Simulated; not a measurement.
# ScF12, r2SCAN: a self-consistent calculation at fixed positions

Program: an electronic-structure code (development build), plane waves with its own PAW datasets. The cell is a known structure type with other elements put in, at an estimated volume. It was generated, and needn't be a real material.

## Input

Lengths are in Å, energies in eV and positions fractional. Keys for the starting density, mixing and convergence are left out.

```yaml
crystal:
  lattice:
    - [0.0, 4.27034, 4.27034]
    - [4.27034, 0.0, 4.27034]
    - [4.27034, 4.27034, 0.0]
  atoms:
    - { symbol: Sc, position: [0.0, 0.0, 0.0] }
    - { symbol: F, position: [0.837, 0.5, 0.5] }
    - { symbol: F, position: [0.837, 0.5, 0.163] }
    - { symbol: F, position: [0.5, 0.837, 0.163] }
    - { symbol: F, position: [0.5, 0.837, 0.5] }
    - { symbol: F, position: [0.163, 0.5, 0.5] }
    - { symbol: F, position: [0.5, 0.163, 0.5] }
    - { symbol: F, position: [0.5, 0.163, 0.837] }
    - { symbol: F, position: [0.163, 0.5, 0.837] }
    - { symbol: F, position: [0.163, 0.837, 0.5] }
    - { symbol: F, position: [0.5, 0.5, 0.837] }
    - { symbol: F, position: [0.5, 0.5, 0.163] }
    - { symbol: F, position: [0.837, 0.163, 0.5] }
kpoints:
  mp_grid: { grid: [4, 4, 4], shift: [0.0, 0.0, 0.0] }
magnetization:
  spin_polarized: false
scf:
  occupations: { method: fermi_dirac }
  lower_state_search: "off"
hamiltonian:
  pseudopotentials: { kind: paw }
  xc: r2scan
basis:
  ecutwfc: 500
```

## Result

- Free energy: -11817.6909 eV per cell, -909.0531 eV per atom (its zero depends on the PAW datasets)
- Energy extrapolated to zero smearing: -11817.3985 eV per cell
- Valence electrons: 95
- k-points at the start of the run: 8
- Spin: not polarised

Electrons near each atom are the smooth valence density's integral over a sphere (radii in Å: Sc 1.40, F 0.96). The spheres may overlap, only waves up to 11 Å⁻¹ are summed, and the values aren't ionic charges.

| Atom | Electrons |
|---|---|
| Sc 1 | 8.58 |
| F 2 | 6.45 |
| F 3 | 6.45 |
| F 4 | 6.45 |
| F 5 | 6.45 |
| F 6 | 6.45 |
| F 7 | 6.45 |
| F 8 | 6.45 |
| F 9 | 6.45 |
| F 10 | 6.45 |
| F 11 | 6.45 |
| F 12 | 6.45 |
| F 13 | 6.45 |

Long-wave Fourier components of the smooth valence density, as its integral over the cell times exp(-iG·r), in electrons:

| h k l | d, Å | Re | Im |
|---|---|---|---|
| 0 0 1 | 4.931 | -10.4 | 0.00 |
| 0 1 0 | 4.931 | -10.4 | 0.00 |
| 1 0 0 | 4.931 | -10.4 | 0.00 |
| 1 1 1 | 4.931 | -10.4 | 0.00 |
| 0 1 1 | 4.270 | 6.25 | 0.00 |
| 1 0 1 | 4.270 | 6.25 | 0.00 |
| 1 1 0 | 4.270 | 6.25 | 0.00 |
| 0 1 -1 | 3.020 | -10.5 | 0.00 |
| 1 0 -1 | 3.020 | -10.5 | 0.00 |
| 1 1 2 | 3.020 | -10.5 | 0.00 |
| 1 2 1 | 3.020 | -10.5 | 0.00 |
| 1 -1 0 | 3.020 | -10.5 | 0.00 |
| 2 1 1 | 3.020 | -10.5 | 0.00 |
| 0 1 2 | 2.575 | 19.8 | 0.00 |

This state isn't known to be the ground state.
